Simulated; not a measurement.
# Cr2Na4F8, r2SCAN: a self-consistent calculation at fixed positions

Program: an electronic-structure code (development build), plane waves with its own PAW datasets. The cell is a slab in vacuum. It was generated, and needn't be a real material.

## Input

Lengths are in Å, energies in eV and positions fractional. Keys for the starting density, mixing and convergence are left out.

```yaml
crystal:
  lattice:
    - [5.649336, 0.0, 0.0]
    - [-0.102175, -9.46487, 0.0]
    - [0.0, 0.0, 14.808937]
  atoms:
    - { symbol: Cr, position: [0.001696, 0.00356, 0.055005] }
    - { symbol: Cr, position: [0.492939, 0.500635, 0.050504] }
    - { symbol: Na, position: [0.408035, 0.178957, 0.170142] }
    - { symbol: Na, position: [0.053191, 0.669352, 0.161053] }
    - { symbol: Na, position: [0.533078, 0.801071, 0.160545] }
    - { symbol: Na, position: [0.909859, 0.30222, 0.17106] }
    - { symbol: F, position: [0.24565, 0.436478, 0.175828] }
    - { symbol: F, position: [0.232231, 0.93649, 0.153071] }
    - { symbol: F, position: [0.725662, 0.539633, 0.151057] }
    - { symbol: F, position: [0.736701, 0.048422, 0.18768] }
    - { symbol: F, position: [0.147414, 0.203412, 0.052525] }
    - { symbol: F, position: [0.348329, 0.687928, 0.046204] }
    - { symbol: F, position: [0.861341, 0.816336, 0.047401] }
    - { symbol: F, position: [0.638945, 0.31285, 0.055672] }
kpoints:
  mp_grid: { grid: [3, 2, 1], shift: [0.0, 0.0, 0.0] }
magnetization:
  spin_polarized: false
scf:
  occupations: { method: fermi_dirac, width: 0.0201 }
  lower_state_search: "off"
hamiltonian:
  pseudopotentials: { kind: paw }
  xc: r2scan
basis:
  ecutwfc: 500
```

## Result

- Free energy: -19201.4458 eV per cell, -1371.5318 eV per atom (its zero depends on the PAW datasets)
- Energy extrapolated to zero smearing: -19201.4458 eV per cell
- Valence electrons: 120
- k-points at the start of the run: 4
- Spin: not polarised

Electrons near each atom are the smooth valence density's integral over a sphere (radii in Å: Cr 1.40, Na 1.40, F 0.96). The spheres may overlap, only waves up to 11 Å⁻¹ are summed, and the values aren't ionic charges.

| Atom | Electrons |
|---|---|
| Cr 1 | 13.03 |
| Cr 2 | 13.14 |
| Na 3 | 8.27 |
| Na 4 | 8.26 |
| Na 5 | 8.30 |
| Na 6 | 8.27 |
| F 7 | 6.69 |
| F 8 | 6.72 |
| F 9 | 6.72 |
| F 10 | 6.68 |
| F 11 | 6.70 |
| F 12 | 6.73 |
| F 13 | 6.72 |
| F 14 | 6.72 |

Long-wave Fourier components of the smooth valence density, as its integral over the cell times exp(-iG·r), in electrons:

| h k l | d, Å | Re | Im |
|---|---|---|---|
| 0 0 1 | 14.809 | 84.1 | -71.9 |
| 0 1 0 | 9.465 | -1.09 | -1.18 |
| 0 1 1 | 7.975 | -3.70 | 0.95 |
| 0 1 -1 | 7.975 | 0.72 | 0.90 |
| 0 0 2 | 7.404 | 12.5 | -84.3 |
| 0 1 2 | 5.832 | -1.62 | 4.65 |
| 0 1 -2 | 5.832 | -1.44 | 2.55 |
| 1 0 0 | 5.649 | -0.77 | -2.27 |
| 1 0 1 | 5.278 | -1.45 | -1.72 |
| 1 0 -1 | 5.278 | 0.54 | -2.55 |
| 0 0 3 | 4.936 | -28.4 | -41.4 |
| 1 -1 0 | 4.874 | 18.0 | 0.42 |
| 1 1 0 | 4.828 | 20.1 | -1.18 |
| 0 2 0 | 4.732 | 3.10 | 0.08 |

This state isn't known to be the ground state.
